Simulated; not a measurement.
# Au3Nd3In3, r2SCAN: a self-consistent calculation at fixed positions

Program: an electronic-structure code (development build), plane waves with its own PAW datasets. The cell is a known structure type with other elements put in, at an estimated volume. It was generated, and needn't be a real material.

## Input

Lengths are in Å, energies in eV and positions fractional. Keys for the starting density, mixing and convergence are left out.

```yaml
crystal:
  lattice:
    - [7.650494, 0.0, 0.0]
    - [-3.825247, 6.625527, 0.0]
    - [0.0, 0.0, 4.168029]
  atoms:
    - { symbol: Au, position: [0.3333, 0.6667, 0.0] }
    - { symbol: Au, position: [0.6667, 0.3333, 0.0] }
    - { symbol: Au, position: [0.0, 0.0, 0.5] }
    - { symbol: Nd, position: [0.585, 0.0, 0.5] }
    - { symbol: Nd, position: [0.415, 0.415, 0.5] }
    - { symbol: Nd, position: [0.0, 0.585, 0.5] }
    - { symbol: In, position: [0.245, 0.0, 0.0] }
    - { symbol: In, position: [0.755, 0.755, 0.0] }
    - { symbol: In, position: [0.0, 0.245, 0.0] }
kpoints:
  mp_grid: { grid: [3, 3, 4], shift: [0.0, 0.0, 0.0] }
magnetization:
  spin_polarized: false
scf:
  occupations: { method: fermi_dirac }
  lower_state_search: standard
hamiltonian:
  pseudopotentials: { kind: paw }
  xc: r2scan
basis:
  ecutwfc: 500
```

## Result

- Free energy: -78360.4517 eV per cell, -8706.7169 eV per atom (its zero depends on the PAW datasets)
- Energy extrapolated to zero smearing: -78359.8745 eV per cell
- Valence electrons: 138
- k-points at the start of the run: 19 (the crystal's symmetry wasn't imposed)
- Spin: not polarised

Electrons near each atom are the smooth valence density's integral over a sphere (radii in Å: Au 1.40, Nd 1.40, In 1.40). The spheres may overlap, only waves up to 11 Å⁻¹ are summed, and the values aren't ionic charges.

| Atom | Electrons |
|---|---|
| Au 1 | 17.98 |
| Au 2 | 17.98 |
| Au 3 | 18.04 |
| Nd 4 | 11.52 |
| Nd 5 | 11.52 |
| Nd 6 | 11.52 |
| In 7 | 11.57 |
| In 8 | 11.57 |
| In 9 | 11.57 |

Long-wave Fourier components of the smooth valence density, as its integral over the cell times exp(-iG·r), in electrons:

| h k l | d, Å | Re | Im |
|---|---|---|---|
| 0 1 0 | 6.625 | 3.74 | 0.00 |
| 1 0 0 | 6.625 | 3.74 | 0.00 |
| 1 -1 0 | 6.625 | 3.72 | 0.00 |
| 0 0 1 | 4.168 | 16.2 | 0.00 |
| 1 1 0 | 3.825 | 23.0 | -1.64 |
| 1 -2 0 | 3.825 | 23.0 | -1.64 |
| 2 -1 0 | 3.825 | 23.0 | 1.64 |
| 0 1 1 | 3.528 | -11.9 | 0.00 |
| 0 1 -1 | 3.528 | -11.9 | 0.00 |
| 1 0 1 | 3.528 | -11.9 | 0.00 |
| 1 0 -1 | 3.528 | -11.9 | 0.00 |
| 1 -1 1 | 3.528 | -11.9 | 0.00 |
| 1 -1 -1 | 3.528 | -11.9 | 0.00 |
| 0 2 0 | 3.313 | 6.11 | 0.00 |

This state isn't known to be the ground state.
